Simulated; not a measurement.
# Lu2Sr2Cu2S6, PBE: a self-consistent calculation at fixed positions

Program: an electronic-structure code (development build), plane waves with its own PAW datasets. The cell is strained, with displaced atoms. It was generated, and needn't be a real material.

## Input

Lengths are in Å, energies in eV and positions fractional. Keys for the starting density, mixing and convergence are left out.

```yaml
crystal:
  lattice:
    - [3.959639, -0.02506, 0.031135]
    - [2.021308, -6.734902, -0.06034]
    - [-0.079773, -0.11747, -9.949998]
  atoms:
    - { symbol: Lu, position: [0.975825, 0.99223, 0.003493] }
    - { symbol: Lu, position: [0.981079, 0.010779, 0.496172] }
    - { symbol: Sr, position: [0.749912, 0.507295, 0.749655] }
    - { symbol: Sr, position: [0.269871, 0.477669, 0.246865] }
    - { symbol: Cu, position: [0.463003, 0.069117, 0.755192] }
    - { symbol: Cu, position: [0.535681, 0.931893, 0.248991] }
    - { symbol: S, position: [0.366974, 0.268416, 0.944685] }
    - { symbol: S, position: [0.609462, 0.714547, 0.436075] }
    - { symbol: S, position: [0.640665, 0.72468, 0.056394] }
    - { symbol: S, position: [0.359317, 0.257286, 0.561916] }
    - { symbol: S, position: [0.061611, 0.863199, 0.75568] }
    - { symbol: S, position: [0.924884, 0.150514, 0.254373] }
kpoints:
  mp_grid: { grid: [5, 3, 2], shift: [0.5, 0.5, 0.5] }
magnetization:
  spin_polarized: false
scf:
  occupations: { method: fermi_dirac }
  lower_state_search: "off"
hamiltonian:
  pseudopotentials: { kind: paw }
  xc: pbe
basis:
  ecutwfc: 420
```

## Result

- Free energy: -55235.6663 eV per cell, -4602.9722 eV per atom (its zero depends on the PAW datasets)
- Energy extrapolated to zero smearing: -55235.6663 eV per cell
- Valence electrons: 144
- k-points at the start of the run: 15
- Spin: not polarised

Electrons near each atom are the smooth valence density's integral over a sphere (radii in Å: Lu 1.40, Sr 1.40, Cu 1.40, S 1.32). The spheres may overlap, only waves up to 11 Å⁻¹ are summed, and the values aren't ionic charges.

| Atom | Electrons |
|---|---|
| Lu 1 | 22.88 |
| Lu 2 | 22.87 |
| Sr 3 | 7.96 |
| Sr 4 | 7.99 |
| Cu 5 | 18.73 |
| Cu 6 | 18.60 |
| S 7 | 5.39 |
| S 8 | 5.33 |
| S 9 | 5.39 |
| S 10 | 5.44 |
| S 11 | 5.47 |
| S 12 | 5.50 |

Long-wave Fourier components of the smooth valence density, as its integral over the cell times exp(-iG·r), in electrons:

| h k l | d, Å | Re | Im |
|---|---|---|---|
| 0 0 1 | 9.947 | 1.10 | -1.22 |
| 0 1 0 | 6.721 | 65.2 | -1.70 |
| 0 1 1 | 5.630 | 13.1 | 2.29 |
| 0 1 -1 | 5.510 | -12.0 | 2.96 |
| 0 0 2 | 4.973 | -1.45 | 1.33 |
| 0 1 2 | 4.043 | 15.9 | 1.35 |
| 0 1 -2 | 3.954 | 15.5 | -0.73 |
| 1 1 0 | 3.811 | 3.85 | 4.02 |
| 1 0 0 | 3.785 | 3.08 | 5.01 |
| 1 1 -1 | 3.569 | 0.76 | 5.21 |
| 1 0 -1 | 3.563 | -3.14 | 0.69 |
| 1 1 1 | 3.548 | -3.58 | 2.45 |
| 1 0 1 | 3.512 | 2.33 | 1.04 |
| 0 2 0 | 3.360 | 52.5 | -1.09 |

This state isn't known to be the ground state.
